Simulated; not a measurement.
# Rh4Tl4, r2SCAN: a self-consistent calculation at fixed positions

Program: an electronic-structure code (development build), plane waves with its own PAW datasets. The cell is a known structure type with other elements put in, at an estimated volume. It was generated, and needn't be a real material.

## Input

Lengths are in Å, energies in eV and positions fractional. Keys for the starting density, mixing and convergence are left out.

```yaml
crystal:
  lattice:
    - [6.9687996, 0.0, 0.0]
    - [0.0, 6.43770555, 0.0]
    - [0.0, 0.0, 3.87576125]
  atoms:
    - { symbol: Rh, position: [0.166, 0.005, 0.25] }
    - { symbol: Rh, position: [0.834, 0.995, 0.75] }
    - { symbol: Rh, position: [0.666, 0.495, 0.75] }
    - { symbol: Rh, position: [0.334, 0.505, 0.25] }
    - { symbol: Tl, position: [0.575, 0.19, 0.25] }
    - { symbol: Tl, position: [0.425, 0.81, 0.75] }
    - { symbol: Tl, position: [0.075, 0.31, 0.75] }
    - { symbol: Tl, position: [0.925, 0.69, 0.25] }
kpoints:
  mp_grid: { grid: [3, 3, 5], shift: [0.0, 0.0, 0.0] }
magnetization:
  spin_polarized: false
scf:
  occupations: { method: tetrahedron }
  lower_state_search: "off"
hamiltonian:
  pseudopotentials: { kind: paw }
  xc: r2scan
basis:
  ecutwfc: 500
```

## Result

- Free energy: -71492.9533 eV per cell, -8936.6192 eV per atom (its zero depends on the PAW datasets)
- Valence electrons: 120
- k-points at the start of the run: 12
- Spin: not polarised

Electrons near each atom are the smooth valence density's integral over a sphere (radii in Å: Rh 1.40, Tl 1.40). The spheres may overlap, only waves up to 11 Å⁻¹ are summed, and the values aren't ionic charges.

| Atom | Electrons |
|---|---|
| Rh 1 | 16.09 |
| Rh 2 | 16.09 |
| Rh 3 | 16.09 |
| Rh 4 | 16.09 |
| Tl 5 | 11.36 |
| Tl 6 | 11.36 |
| Tl 7 | 11.36 |
| Tl 8 | 11.36 |

Long-wave Fourier components of the smooth valence density, as its integral over the cell times exp(-iG·r), in electrons:

| h k l | d, Å | Re | Im |
|---|---|---|---|
| 1 1 0 | 4.729 | 15.4 | 0.00 |
| 1 -1 0 | 4.729 | 15.4 | 0.00 |
| 2 0 0 | 3.484 | -4.94 | 0.00 |
| 1 0 1 | 3.387 | -26.6 | 0.00 |
| 1 0 -1 | 3.387 | 26.6 | 0.00 |
| 0 2 0 | 3.219 | 23.7 | 0.00 |
| 2 1 0 | 3.064 | -22.4 | 0.00 |
| 2 -1 0 | 3.064 | 22.4 | 0.00 |
| 1 1 1 | 2.998 | 22.2 | 0.00 |
| 1 1 -1 | 2.998 | -22.2 | 0.00 |
| 1 -1 1 | 2.998 | -22.2 | 0.00 |
| 1 -1 -1 | 2.998 | 22.2 | 0.00 |
| 1 2 0 | 2.922 | 6.20 | 0.00 |
| 1 -2 0 | 2.922 | -6.20 | 0.00 |

This state isn't known to be the ground state.
